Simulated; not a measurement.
# Tl4, r2SCAN: a self-consistent calculation at fixed positions

Program: an electronic-structure code (development build), plane waves with its own PAW datasets. The cell is strained, with displaced atoms. It was generated, and needn't be a real material.

## Input

Lengths are in Å, energies in eV and positions fractional. Keys for the starting density, mixing and convergence are left out.

```yaml
crystal:
  lattice:
    - [5.20956, 3.012191, 0.019805]
    - [-1.742338, 3.022269, 0.002356]
    - [0.013955, 0.012408, 5.560052]
  atoms:
    - { symbol: Tl, position: [0.166019, 0.616608, 0.220747] }
    - { symbol: Tl, position: [0.660266, 0.045902, 0.246224] }
    - { symbol: Tl, position: [0.35498, 0.044248, 0.750343] }
    - { symbol: Tl, position: [0.813949, 0.558197, 0.679953] }
kpoints:
  mp_grid: { grid: [3, 5, 3], shift: [0.0, 0.0, 0.5] }
magnetization:
  spin_polarized: false
scf:
  occupations: { method: fermi_dirac }
  lower_state_search: "off"
hamiltonian:
  pseudopotentials: { kind: paw }
  xc: r2scan
basis:
  ecutwfc: 500
```

## Result

- Free energy: -45834.1297 eV per cell, -11458.5324 eV per atom (its zero depends on the PAW datasets)
- Energy extrapolated to zero smearing: -45834.1014 eV per cell
- Valence electrons: 52
- k-points at the start of the run: 23
- Spin: not polarised

Electrons near each atom are the smooth valence density's integral over a sphere (radii in Å: Tl 1.40). The spheres may overlap, only waves up to 11 Å⁻¹ are summed, and the values aren't ionic charges.

| Atom | Electrons |
|---|---|
| Tl 1 | 11.25 |
| Tl 2 | 11.29 |
| Tl 3 | 11.27 |
| Tl 4 | 11.28 |

Long-wave Fourier components of the smooth valence density, as its integral over the cell times exp(-iG·r), in electrons:

| h k l | d, Å | Re | Im |
|---|---|---|---|
| 1 0 0 | 6.018 | -2.74 | 1.21 |
| 0 0 1 | 5.560 | -2.27 | -0.82 |
| 1 0 1 | 4.097 | -1.22 | -6.74 |
| 1 0 -1 | 4.070 | -0.37 | -2.79 |
| 0 1 0 | 3.489 | 1.96 | 3.72 |
| 1 1 0 | 3.020 | -11.0 | 4.39 |
| 1 -1 0 | 3.016 | -14.7 | -6.71 |
| 2 0 0 | 3.009 | -13.0 | -0.59 |
| 0 1 1 | 2.957 | 4.15 | -1.01 |
| 0 1 -1 | 2.953 | -0.25 | 0.50 |
| 0 0 2 | 2.780 | -22.5 | -7.40 |
| 1 1 1 | 2.659 | 20.9 | -5.13 |
| 1 -1 1 | 2.654 | 15.6 | 10.6 |
| 2 0 1 | 2.654 | -19.1 | -2.69 |

This state isn't known to be the ground state.
